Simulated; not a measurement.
# Nb2P2S2As, a composed functional: a self-consistent calculation at fixed positions

Program: an electronic-structure code (development build), plane waves with its own PAW datasets. The cell is a crystal's, with a point defect. It was generated, and needn't be a real material.

## Input

Lengths are in Å, energies in eV and positions fractional. Keys for the starting density, mixing and convergence are left out.

```yaml
crystal:
  lattice:
    - [0.027381, -0.02466, 4.902481]
    - [3.629777, -0.111918, 0.019923]
    - [1.607832, 6.106019, -2.47228]
  atoms:
    - { symbol: Nb, position: [0.668977, 0.788359, 0.285015] }
    - { symbol: Nb, position: [0.369325, 0.093645, 0.730861] }
    - { symbol: P, position: [0.266269, 0.459797, 0.987399] }
    - { symbol: P, position: [0.773547, 0.464812, 0.950959] }
    - { symbol: S, position: [0.227603, 0.771701, 0.446544] }
    - { symbol: S, position: [0.803255, 0.205615, 0.529888] }
    - { symbol: As, position: [0.008154, 0.050368, 0.040503] }
kpoints:
  mp_grid: { grid: [4, 5, 3], shift: [0.0, 0.0, 0.0] }
magnetization:
  spin_polarized: false
scf:
  occupations: { method: fermi_dirac }
  lower_state_search: "off"
hamiltonian:
  pseudopotentials: { kind: paw }
  xc:
    exchange: { pbe: { weight: 1.0, kappa: 1.188, mu: 0.2762 } }
    correlation: pbesol
basis:
  ecutwfc: 420
```

## Result

- Free energy: -17473.7244 eV per cell, -2496.2463 eV per atom (its zero depends on the PAW datasets)
- Energy extrapolated to zero smearing: -17473.6380 eV per cell
- Valence electrons: 63
- k-points at the start of the run: 31
- Spin: not polarised

Electrons near each atom are the smooth valence density's integral over a sphere (radii in Å: Nb 1.40, P 1.39, S 1.32, As 1.40). The spheres may overlap, only waves up to 11 Å⁻¹ are summed, and the values aren't ionic charges.

| Atom | Electrons |
|---|---|
| Nb 1 | 11.48 |
| Nb 2 | 11.44 |
| P 3 | 5.29 |
| P 4 | 6.31 |
| S 5 | 5.62 |
| S 6 | 5.65 |
| As 7 | 15.49 |

Long-wave Fourier components of the smooth valence density, as its integral over the cell times exp(-iG·r), in electrons:

| h k l | d, Å | Re | Im |
|---|---|---|---|
| 0 0 1 | 6.141 | 7.44 | -2.38 |
| 1 0 -1 | 4.568 | -0.16 | 3.10 |
| 1 0 0 | 4.538 | 3.31 | 0.53 |
| 0 1 0 | 3.536 | 15.7 | -1.21 |
| 0 1 1 | 3.419 | 15.8 | -4.27 |
| 1 0 -2 | 3.157 | 20.4 | 4.29 |
| 1 0 1 | 3.127 | 19.4 | -5.24 |
| 0 0 2 | 3.070 | 4.13 | -1.51 |
| 1 1 0 | 2.929 | 1.41 | -7.01 |
| 1 -1 -1 | 2.900 | 1.26 | 9.50 |
| 0 1 -1 | 2.801 | -5.90 | -5.49 |
| 1 1 -1 | 2.703 | 6.77 | 0.02 |
| 1 -1 0 | 2.668 | 8.52 | 1.29 |
| 0 1 2 | 2.634 | -6.00 | -11.1 |

This state isn't known to be the ground state.
